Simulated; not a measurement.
# CCl4, PBE: a self-consistent calculation at fixed positions

Program: an electronic-structure code (development build), plane waves with its own PAW datasets. The system is an isolated atom, molecule or cluster in a periodic box.

## Input

Lengths are in Å, energies in eV and positions fractional. Keys for the starting density, mixing and convergence are left out.

```yaml
crystal:
  lattice:
    - [12.223349, 0.0, 0.0]
    - [0.0, 12.285987, 0.0]
    - [0.0, 0.0, 12.31127]
  atoms:
    - { symbol: C, position: [0.533457873, 0.501754784, 0.501600003] }
    - { symbol: Cl, position: [0.604049889, 0.581620297, 0.393122409] }
    - { symbol: Cl, position: [0.395950111, 0.463707041, 0.453206769] }
    - { symbol: Cl, position: [0.599532224, 0.393931407, 0.542010747] }
    - { symbol: Cl, position: [0.517556762, 0.606068593, 0.606877591] }
kpoints:
  mp_grid: { grid: [1, 1, 1], shift: [0.0, 0.0, 0.0] }
magnetization:
  spin_polarized: false
scf:
  occupations: { method: gaussian, width: 0.0136 }
  lower_state_search: "off"
hamiltonian:
  pseudopotentials: { kind: paw }
  xc: pbe
basis:
  ecutwfc: 420
```

## Result

- Free energy: -4569.2760 eV per cell, -913.8552 eV per atom (its zero depends on the PAW datasets)
- Energy extrapolated to zero smearing: -4569.2760 eV per cell
- Valence electrons: 32
- k-points at the start of the run: 1
- Spin: not polarised

Electrons near each atom are the smooth valence density's integral over a sphere (radii in Å: C 1.06, Cl 1.28). The spheres may overlap, only waves up to 11 Å⁻¹ are summed, and the values aren't ionic charges.

| Atom | Electrons |
|---|---|
| C 1 | 4.14 |
| Cl 2 | 6.23 |
| Cl 3 | 6.25 |
| Cl 4 | 6.51 |
| Cl 5 | 6.27 |

Long-wave Fourier components of the smooth valence density, as its integral over the cell times exp(-iG·r), in electrons:

| h k l | d, Å | Re | Im |
|---|---|---|---|
| 0 0 1 | 12.311 | -27.2 | -0.19 |
| 0 1 0 | 12.286 | -26.7 | 1.89 |
| 1 0 0 | 12.223 | -26.5 | 5.40 |
| 0 1 1 | 8.696 | 22.9 | 0.32 |
| 0 1 -1 | 8.696 | 22.7 | -1.29 |
| 1 0 1 | 8.674 | 22.3 | -4.89 |
| 1 0 -1 | 8.674 | 22.5 | -3.55 |
| 1 1 0 | 8.665 | 21.1 | -6.00 |
| 1 -1 0 | 8.665 | 23.0 | -1.71 |
| 1 1 1 | 7.086 | -17.9 | 5.48 |
| 1 1 -1 | 7.086 | -18.8 | 2.16 |
| 1 -1 1 | 7.086 | -19.6 | 0.39 |
| 1 -1 -1 | 7.086 | -19.0 | 3.69 |
| 0 0 2 | 6.156 | 16.0 | 0.28 |

This state isn't known to be the ground state.
